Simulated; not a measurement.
# Yb4Bi4Au4, PBE: a self-consistent calculation at fixed positions

Program: an electronic-structure code (development build), plane waves with its own PAW datasets. The cell is strained, with displaced atoms. It was generated, and needn't be a real material.

## Input

Lengths are in Å, energies in eV and positions fractional. Keys for the starting density, mixing and convergence are left out.

```yaml
crystal:
  lattice:
    - [-6.815937, -3.0e-06, 0.000244]
    - [-0.000244, 0.000737, 6.817778]
    - [3.40785, 6.818722, 3.409504]
  atoms:
    - { symbol: Yb, position: [0.87294, 0.115238, 0.269542] }
    - { symbol: Yb, position: [0.370818, 0.627764, 0.24567] }
    - { symbol: Yb, position: [0.636423, 0.885802, 0.754155] }
    - { symbol: Yb, position: [0.077586, 0.401976, 0.721886] }
    - { symbol: Bi, position: [0.767995, 0.272524, 0.490786] }
    - { symbol: Bi, position: [0.263959, 0.76223, 0.496126] }
    - { symbol: Bi, position: [0.984916, 0.485391, 0.993408] }
    - { symbol: Bi, position: [0.492888, 0.029874, 0.998393] }
    - { symbol: Au, position: [0.021086, 0.996188, 0.023177] }
    - { symbol: Au, position: [0.495911, 0.470806, 0.019557] }
    - { symbol: Au, position: [0.739653, 0.723446, 0.521833] }
    - { symbol: Au, position: [0.209571, 0.278583, 0.482409] }
kpoints:
  mp_grid: { grid: [3, 3, 3], shift: [0.0, 0.0, 0.0] }
magnetization:
  spin_polarized: false
scf:
  occupations: { method: fermi_dirac }
  lower_state_search: "off"
hamiltonian:
  pseudopotentials: { kind: paw }
  xc: pbe
basis:
  ecutwfc: 420
```

## Result

- Free energy: -157365.6253 eV per cell, -13113.8021 eV per atom (its zero depends on the PAW datasets)
- Energy extrapolated to zero smearing: -157365.3236 eV per cell
- Valence electrons: 232
- k-points at the start of the run: 14
- Spin: not polarised

Electrons near each atom are the smooth valence density's integral over a sphere (radii in Å: Yb 1.40, Bi 1.40, Au 1.40). The spheres may overlap, only waves up to 11 Å⁻¹ are summed, and the values aren't ionic charges.

| Atom | Electrons |
|---|---|
| Yb 1 | 22.27 |
| Yb 2 | 22.20 |
| Yb 3 | 22.12 |
| Yb 4 | 22.36 |
| Bi 5 | 13.11 |
| Bi 6 | 12.99 |
| Bi 7 | 12.99 |
| Bi 8 | 12.95 |
| Au 9 | 17.82 |
| Au 10 | 17.80 |
| Au 11 | 17.92 |
| Au 12 | 17.84 |

Long-wave Fourier components of the smooth valence density, as its integral over the cell times exp(-iG·r), in electrons:

| h k l | d, Å | Re | Im |
|---|---|---|---|
| 0 0 1 | 6.818 | -5.41 | -4.74 |
| 0 1 1 | 6.099 | 2.43 | -4.45 |
| 0 1 0 | 6.098 | -6.68 | -3.12 |
| 1 0 -1 | 6.097 | 1.07 | -6.42 |
| 1 0 0 | 6.097 | 8.42 | 4.42 |
| 1 1 0 | 4.820 | 0.16 | -6.54 |
| 1 -1 -1 | 4.820 | 0.29 | -4.63 |
| 1 1 1 | 3.936 | 18.7 | -69.8 |
| 1 -1 -2 | 3.936 | 22.6 | -65.7 |
| 1 1 -1 | 3.936 | 15.3 | 89.4 |
| 1 -1 0 | 3.936 | 6.71 | 70.4 |
| 0 1 2 | 3.782 | 0.66 | 0.34 |
| 1 0 -2 | 3.782 | 1.64 | -5.41 |
| 1 0 1 | 3.782 | -17.2 | 1.28 |

This state isn't known to be the ground state.
